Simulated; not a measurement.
# FCu, HSE06: a self-consistent calculation at fixed positions

Program: an electronic-structure code (development build), plane waves with its own PAW datasets. The cell is a known structure type with other elements put in, at an estimated volume. It was generated, and needn't be a real material.

## Input

Lengths are in Å, energies in eV and positions fractional. Keys for the starting density, mixing and convergence are left out.

```yaml
crystal:
  lattice:
    - [2.823687, 0.0, 0.0]
    - [0.0, 2.823687, 0.0]
    - [0.0, 0.0, 2.823687]
  atoms:
    - { symbol: F, position: [0.0, 0.0, 0.0] }
    - { symbol: Cu, position: [0.5, 0.5, 0.5] }
kpoints:
  mp_grid: { grid: [4, 4, 4], shift: [0, 0, 0] }
magnetization:
  spin_polarized: false
scf:
  occupations: { method: fermi_dirac }
hamiltonian:
  pseudopotentials: { kind: paw }
  xc: hse06
basis:
  ecutwfc: 420
```

## Result

The hybrid ran on the mesh above. Its free energy and density were then corrected to a 6×6×6 mesh, by adding the change that a PBE run showed between the two meshes.

- Free energy: -7431.2691 eV per cell, -3715.6345 eV per atom (its zero depends on the PAW datasets)
- Valence electrons: 26
- k-points at the start of the run: 10
- Spin: not polarised

Electrons near each atom are the smooth valence density's integral over a sphere (radii in Å: F 0.96, Cu 1.40). The spheres may overlap, only waves up to 11 Å⁻¹ are summed, and the values aren't ionic charges.

| Atom | Electrons |
|---|---|
| F 1 | 6.66 |
| Cu 2 | 17.98 |

Long-wave Fourier components of the smooth valence density, as its integral over the cell times exp(-iG·r), in electrons:

| h k l | d, Å | Re | Im |
|---|---|---|---|
| 0 0 1 | 2.824 | -8.94 | 0.00 |
| 0 1 0 | 2.824 | -8.94 | 0.00 |
| 1 0 0 | 2.824 | -8.94 | 0.00 |
| 0 1 1 | 1.997 | 15.6 | 0.00 |
| 0 1 -1 | 1.997 | 15.6 | 0.00 |
| 1 0 1 | 1.997 | 15.6 | 0.00 |
| 1 0 -1 | 1.997 | 15.6 | 0.00 |
| 1 1 0 | 1.997 | 15.6 | 0.00 |
| 1 -1 0 | 1.997 | 15.6 | 0.00 |
| 1 1 1 | 1.630 | -6.66 | 0.00 |
| 1 1 -1 | 1.630 | -6.66 | 0.00 |
| 1 -1 1 | 1.630 | -6.66 | 0.00 |
| 1 -1 -1 | 1.630 | -6.66 | 0.00 |
| 0 0 2 | 1.412 | 10.5 | 0.00 |

This state isn't known to be the ground state.
